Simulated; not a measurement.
# AuHo2, PBE: a self-consistent calculation at fixed positions

Program: an electronic-structure code (development build), plane waves with its own PAW datasets. The system is an isolated atom, molecule or cluster in a periodic box.

## Input

Lengths are in Å, energies in eV and positions fractional. Keys for the starting density, mixing and convergence are left out.

```yaml
crystal:
  lattice:
    - [12.030082, 0.0, 0.0]
    - [0.0, 12.030082, 0.0]
    - [0.0, 0.0, 12.030082]
  atoms:
    - { symbol: Au, position: [0.5, 0.5, 0.5] }
    - { symbol: Ho, position: [0.357854622, 0.642145378, 0.357854622] }
    - { symbol: Ho, position: [0.642145378, 0.642145378, 0.357854622] }
kpoints:
  mp_grid: { grid: [1, 1, 1], shift: [0.0, 0.0, 0.0] }
magnetization:
  spin_polarized: false
scf:
  occupations: { method: fermi_dirac }
  lower_state_search: "off"
hamiltonian:
  pseudopotentials: { kind: paw }
  xc: pbe
total_charge: 1
basis:
  ecutwfc: 420
```

## Result

- Free energy: -35777.1643 eV per cell, -11925.7214 eV per atom (its zero depends on the PAW datasets)
- Energy extrapolated to zero smearing: -35776.4224 eV per cell
- Valence electrons: 60
- k-points at the start of the run: 1
- Spin: not polarised

Electrons near each atom are the smooth valence density's integral over a sphere (radii in Å: Au 1.40, Ho 1.40). The spheres may overlap, only waves up to 11 Å⁻¹ are summed, and the values aren't ionic charges.

| Atom | Electrons |
|---|---|
| Au 1 | 17.75 |
| Ho 2 | 18.88 |
| Ho 3 | 18.88 |

Long-wave Fourier components of the smooth valence density, as its integral over the cell times exp(-iG·r), in electrons:

| h k l | d, Å | Re | Im |
|---|---|---|---|
| 0 0 1 | 12.030 | -43.4 | -30.9 |
| 0 1 0 | 12.030 | -43.4 | 30.9 |
| 1 0 0 | 12.030 | -43.7 | 0.00 |
| 0 1 1 | 8.507 | 56.4 | 0.00 |
| 0 1 -1 | 8.507 | 9.73 | -37.5 |
| 1 0 1 | 8.507 | 33.2 | 19.0 |
| 1 0 -1 | 8.507 | 33.2 | -19.0 |
| 1 1 0 | 8.507 | 33.2 | -19.0 |
| 1 -1 0 | 8.507 | 33.2 | 19.0 |
| 1 1 1 | 6.946 | -41.0 | 0.00 |
| 1 1 -1 | 6.946 | -12.3 | 23.1 |
| 1 -1 1 | 6.946 | -12.3 | -23.1 |
| 1 -1 -1 | 6.946 | -41.0 | 0.00 |
| 0 0 2 | 6.015 | 9.05 | 35.6 |

This state isn't known to be the ground state.
